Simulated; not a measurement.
# Si4C8, PBE: a self-consistent calculation at fixed positions

Program: an electronic-structure code (development build), plane waves with its own PAW datasets. The cell is a known structure type with other elements put in, at an estimated volume. It was generated, and needn't be a real material.

## Input

Lengths are in Å, energies in eV and positions fractional. Keys for the starting density, mixing and convergence are left out.

```yaml
crystal:
  lattice:
    - [4.915177, 0.0, 0.0]
    - [0.0, 4.915177, 0.0]
    - [0.0, 0.0, 6.869606]
  atoms:
    - { symbol: Si, position: [0.29897, 0.29897, 0.0] }
    - { symbol: Si, position: [0.20103, 0.79897, 0.25] }
    - { symbol: Si, position: [0.70103, 0.70103, 0.5] }
    - { symbol: Si, position: [0.79897, 0.20103, 0.75] }
    - { symbol: C, position: [0.23989, 0.10347, 0.17813] }
    - { symbol: C, position: [0.39653, 0.73989, 0.42813] }
    - { symbol: C, position: [0.76011, 0.89653, 0.67813] }
    - { symbol: C, position: [0.60347, 0.26011, 0.92813] }
    - { symbol: C, position: [0.73989, 0.39653, 0.57187] }
    - { symbol: C, position: [0.89653, 0.76011, 0.32187] }
    - { symbol: C, position: [0.26011, 0.60347, 0.07187] }
    - { symbol: C, position: [0.10347, 0.23989, 0.82187] }
kpoints:
  mp_grid: { grid: [4, 4, 3], shift: [0.0, 0.0, 0.5] }
magnetization:
  spin_polarized: false
scf:
  occupations: { method: methfessel_paxton, width: 0.0302 }
  lower_state_search: "off"
hamiltonian:
  pseudopotentials: { kind: paw }
  xc: pbe
basis:
  ecutwfc: 420
```

## Result

- Free energy: -4510.5612 eV per cell, -375.8801 eV per atom (its zero depends on the PAW datasets)
- Energy extrapolated to zero smearing: -4510.5610 eV per cell
- Valence electrons: 48
- k-points at the start of the run: 12
- Spin: not polarised

Electrons near each atom are the smooth valence density's integral over a sphere (radii in Å: Si 1.40, C 1.06). The spheres may overlap, only waves up to 11 Å⁻¹ are summed, and the values aren't ionic charges.

| Atom | Electrons |
|---|---|
| Si 1 | 6.93 |
| Si 2 | 6.93 |
| Si 3 | 6.93 |
| Si 4 | 6.93 |
| C 5 | 4.09 |
| C 6 | 4.09 |
| C 7 | 4.09 |
| C 8 | 4.09 |
| C 9 | 4.09 |
| C 10 | 4.09 |
| C 11 | 4.09 |
| C 12 | 4.09 |

Long-wave Fourier components of the smooth valence density, as its integral over the cell times exp(-iG·r), in electrons:

| h k l | d, Å | Re | Im |
|---|---|---|---|
| 0 1 1 | 3.997 | 10.0 | -10.0 |
| 0 1 -1 | 3.997 | -10.0 | -10.0 |
| 1 0 1 | 3.997 | -10.0 | -10.0 |
| 1 0 -1 | 3.997 | 10.0 | -10.0 |
| 1 1 0 | 3.476 | 1.66 | 0.00 |
| 1 -1 0 | 3.476 | 1.66 | 0.00 |
| 1 1 1 | 3.101 | 0.00 | 4.56 |
| 1 1 -1 | 3.101 | 0.00 | 4.56 |
| 1 -1 1 | 3.101 | -4.56 | 0.00 |
| 1 -1 -1 | 3.101 | 4.56 | 0.00 |
| 0 1 2 | 2.816 | -5.88 | 0.00 |
| 0 1 -2 | 2.816 | -5.88 | 0.00 |
| 1 0 2 | 2.816 | -5.88 | 0.00 |
| 1 0 -2 | 2.816 | -5.88 | 0.00 |

This state isn't known to be the ground state.
